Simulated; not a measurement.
# S4Ga2Ag2, Hartree-Fock: a self-consistent calculation at fixed positions

Program: an electronic-structure code (development build), plane waves with its own PAW datasets. The cell is strained, with displaced atoms. It was generated, and needn't be a real material.

## Input

Lengths are in Å, energies in eV and positions fractional. Keys for the starting density, mixing and convergence are left out.

```yaml
crystal:
  lattice:
    - [4.053747, 4.228292, -0.127858]
    - [4.058542, -4.233097, 0.000637]
    - [3.9822, 0.075836, -4.948693]
  atoms:
    - { symbol: S, position: [0.981519, 0.653597, 0.821934] }
    - { symbol: S, position: [0.705342, 0.036461, 0.211159] }
    - { symbol: Ga, position: [0.581836, 0.342801, 0.971263] }
    - { symbol: Ga, position: [0.342489, 0.589761, 0.501859] }
    - { symbol: S, position: [0.471262, 0.238169, 0.767347] }
    - { symbol: S, position: [0.23, 0.50433, 0.243802] }
    - { symbol: Ag, position: [0.098965, 0.884448, 0.004357] }
    - { symbol: Ag, position: [0.925207, 0.098903, 0.499095] }
kpoints:
  mp_grid: { grid: [2, 2, 2], shift: [0, 0, 0] }
magnetization:
  spin_polarized: false
scf:
  occupations: { method: methfessel_paxton, width: 0.0542 }
hamiltonian:
  pseudopotentials: { kind: paw }
  xc: hf
basis:
  ecutwfc: 420
```

## Result

The hybrid ran on the mesh above. Its free energy and density were then corrected to a 4×4×4 mesh, by adding the change that a PBE run showed between the two meshes.

- Free energy: -26111.6067 eV per cell, -3263.9508 eV per atom (its zero depends on the PAW datasets)
- Valence electrons: 88
- k-points at the start of the run: 8
- Spin: not polarised

Electrons near each atom are the smooth valence density's integral over a sphere (radii in Å: S 1.32, Ga 1.40, Ag 1.40). The spheres may overlap, only waves up to 11 Å⁻¹ are summed, and the values aren't ionic charges.

| Atom | Electrons |
|---|---|
| S 1 | 5.50 |
| S 2 | 5.48 |
| Ga 3 | 12.44 |
| Ga 4 | 11.90 |
| S 5 | 5.78 |
| S 6 | 5.60 |
| Ag 7 | 18.36 |
| Ag 8 | 18.12 |

Long-wave Fourier components of the smooth valence density, as the integral over the cell of the density times exp(-iG·r), in electrons:

| h k l | d, Å | Re | Im |
|---|---|---|---|
| 0 1 0 | 5.071 | 7.69 | -3.71 |
| 1 0 1 | 5.070 | -4.44 | -3.17 |
| 0 1 1 | 4.977 | 4.09 | 2.86 |
| 1 0 0 | 4.972 | 11.4 | -6.24 |
| 0 0 1 | 4.884 | 3.53 | 1.17 |
| 1 -1 0 | 4.229 | 7.16 | -1.37 |
| 1 1 1 | 4.057 | -1.17 | 5.54 |
| 1 -1 1 | 3.248 | 8.67 | -43.2 |
| 1 -1 -1 | 3.149 | -15.4 | -44.4 |
| 1 1 2 | 3.121 | 42.1 | -1.86 |
| 1 1 0 | 3.120 | 39.4 | 18.0 |
| 0 2 1 | 2.929 | -9.69 | 30.3 |
| 2 0 1 | 2.926 | 3.03 | -27.7 |
| 1 0 2 | 2.872 | 8.91 | -5.70 |

This state isn't known to be the ground state.
